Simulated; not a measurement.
# S2CuSc, r2SCAN with spin-orbit coupling: a self-consistent calculation at fixed positions

Program: an electronic-structure code (development build), plane waves with its own PAW datasets. The cell is strained, with displaced atoms. It was generated, and needn't be a real material.

## Input

Lengths are in Å, energies in eV and positions fractional. Keys for the starting density, mixing and convergence are left out.

```yaml
crystal:
  lattice:
    - [1.802872, 3.141075, 0.028516]
    - [-1.828017, 3.155592, 0.028057]
    - [0.000751, 0.053351, 6.025934]
  atoms:
    - { symbol: S, position: [0.322738, 0.320985, 0.777841] }
    - { symbol: S, position: [0.622996, 0.74667, 0.24723] }
    - { symbol: Cu, position: [0.338838, 0.355939, 0.404687], spin: 1, spin_axis: [0.00012, 0.00885, 0.99996] }
    - { symbol: Sc, position: [0.983147, 0.024821, 0.014514] }
kpoints:
  mp_grid: { grid: [6, 6, 3], shift: [0.5, 0.5, 0.0] }
magnetization:
  noncollinear: true
  spin_orbit: true
scf:
  occupations: { method: fermi_dirac }
hamiltonian:
  pseudopotentials: { kind: paw_fr }
  xc: r2scan
basis:
  ecutwfc: 500
```

## Result

- Free energy: -10586.1180 eV per cell, -2646.5295 eV per atom (its zero depends on the PAW datasets)
- Energy extrapolated to zero smearing: -10586.1179 eV per cell
- Valence electrons: 42
- k-points at the start of the run: 108
- Spin: spinor wavefunctions, with every site's spin moment under 0.01 μB

Electrons near each atom are the smooth valence density's integral over a sphere (radii in Å: S 1.32, Cu 1.40, Sc 1.40). The spheres may overlap, only waves up to 11 Å⁻¹ are summed, and the values aren't ionic charges.

| Atom | Electrons |
|---|---|
| S 1 | 5.53 |
| S 2 | 5.74 |
| Cu 3 | 18.85 |
| Sc 4 | 9.79 |

Long-wave Fourier components of the smooth valence density, as the integral over the cell of the density times exp(-iG·r), in electrons:

| h k l | d, Å | Re | Im |
|---|---|---|---|
| 0 0 1 | 6.025 | -4.40 | -10.7 |
| 0 1 0 | 3.156 | -4.00 | -12.4 |
| 1 1 0 | 3.148 | -2.33 | 13.8 |
| 1 0 0 | 3.134 | -4.74 | -12.5 |
| 0 0 2 | 3.013 | 6.31 | 13.3 |
| 1 1 1 | 2.811 | 13.5 | -8.61 |
| 0 1 1 | 2.806 | 11.0 | 11.4 |
| 1 0 1 | 2.791 | 8.75 | 14.5 |
| 0 1 -1 | 2.786 | 14.7 | 4.50 |
| 1 0 -1 | 2.770 | 14.8 | 5.76 |
| 1 1 -1 | 2.770 | 5.43 | -13.2 |
| 1 1 2 | 2.196 | -6.67 | -0.99 |
| 0 1 2 | 2.189 | 11.6 | -12.5 |
| 1 0 2 | 2.182 | 13.6 | -10.1 |

This state isn't known to be the ground state.
